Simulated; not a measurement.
# Pd3Ti3Si3, PBE: a self-consistent calculation at fixed positions

Program: an electronic-structure code (development build), plane waves with its own PAW datasets. The cell is a known structure type with other elements put in, then strained and with its atoms displaced. It was generated, and needn't be a real material.

## Input

Lengths are in Å, energies in eV and positions fractional. Keys for the starting density, mixing and convergence are left out.

```yaml
crystal:
  lattice:
    - [6.571632, 0.025946, -0.029626]
    - [-3.263346, 5.684587, 0.013775]
    - [-0.0166, -0.000672, 3.697526]
  atoms:
    - { symbol: Pd, position: [0.271502, 0.960692, 0.540406] }
    - { symbol: Pd, position: [0.732162, 0.73153, 0.520134] }
    - { symbol: Pd, position: [0.050669, 0.279947, 0.630944] }
    - { symbol: Ti, position: [0.561642, 0.034903, 0.976571] }
    - { symbol: Ti, position: [0.487379, 0.431628, 0.964966] }
    - { symbol: Ti, position: [0.993004, 0.612651, 0.008893] }
    - { symbol: Si, position: [0.358336, 0.672601, 0.495803] }
    - { symbol: Si, position: [0.696962, 0.349776, 0.33613] }
    - { symbol: Si, position: [0.993868, 0.95285, 0.859691] }
kpoints:
  mp_grid: { grid: [3, 3, 5], shift: [0.0, 0.0, 0.0] }
magnetization:
  spin_polarized: false
scf:
  occupations: { method: fermi_dirac, width: 0.0306 }
  lower_state_search: "off"
hamiltonian:
  pseudopotentials: { kind: paw }
  xc: pbe
basis:
  ecutwfc: 420
```

## Result

- Free energy: -30325.2319 eV per cell, -3369.4702 eV per atom (its zero depends on the PAW datasets)
- Energy extrapolated to zero smearing: -30325.2234 eV per cell
- Valence electrons: 102
- k-points at the start of the run: 23
- Spin: not polarised

Electrons near each atom are the smooth valence density's integral over a sphere (radii in Å: Pd 1.40, Ti 1.40, Si 1.40). The spheres may overlap, only waves up to 11 Å⁻¹ are summed, and the values aren't ionic charges.

| Atom | Electrons |
|---|---|
| Pd 1 | 17.86 |
| Pd 2 | 17.93 |
| Pd 3 | 17.52 |
| Ti 4 | 11.14 |
| Ti 5 | 11.16 |
| Ti 6 | 11.23 |
| Si 7 | 3.92 |
| Si 8 | 4.10 |
| Si 9 | 4.76 |

Long-wave Fourier components of the smooth valence density, as the integral over the cell of the density times exp(-iG·r), in electrons:

| h k l | d, Å | Re | Im |
|---|---|---|---|
| 1 0 0 | 5.712 | 1.84 | -0.79 |
| 0 1 0 | 5.697 | 3.12 | 5.20 |
| 1 -1 0 | 5.673 | 3.99 | -8.29 |
| 0 0 1 | 3.697 | -11.7 | 17.3 |
| 1 1 0 | 3.300 | -18.5 | -13.3 |
| 2 -1 0 | 3.286 | -8.88 | 21.1 |
| 1 -2 0 | 3.277 | -29.8 | -11.1 |
| 1 0 -1 | 3.115 | -14.8 | -0.80 |
| 1 -1 -1 | 3.108 | -6.54 | -8.53 |
| 0 1 -1 | 3.102 | -18.2 | -9.37 |
| 0 1 1 | 3.101 | -5.53 | -4.15 |
| 1 0 1 | 3.093 | -4.76 | 11.2 |
| 1 -1 1 | 3.087 | -19.4 | -0.74 |
| 2 0 0 | 2.856 | 6.32 | -8.99 |

This state isn't known to be the ground state.
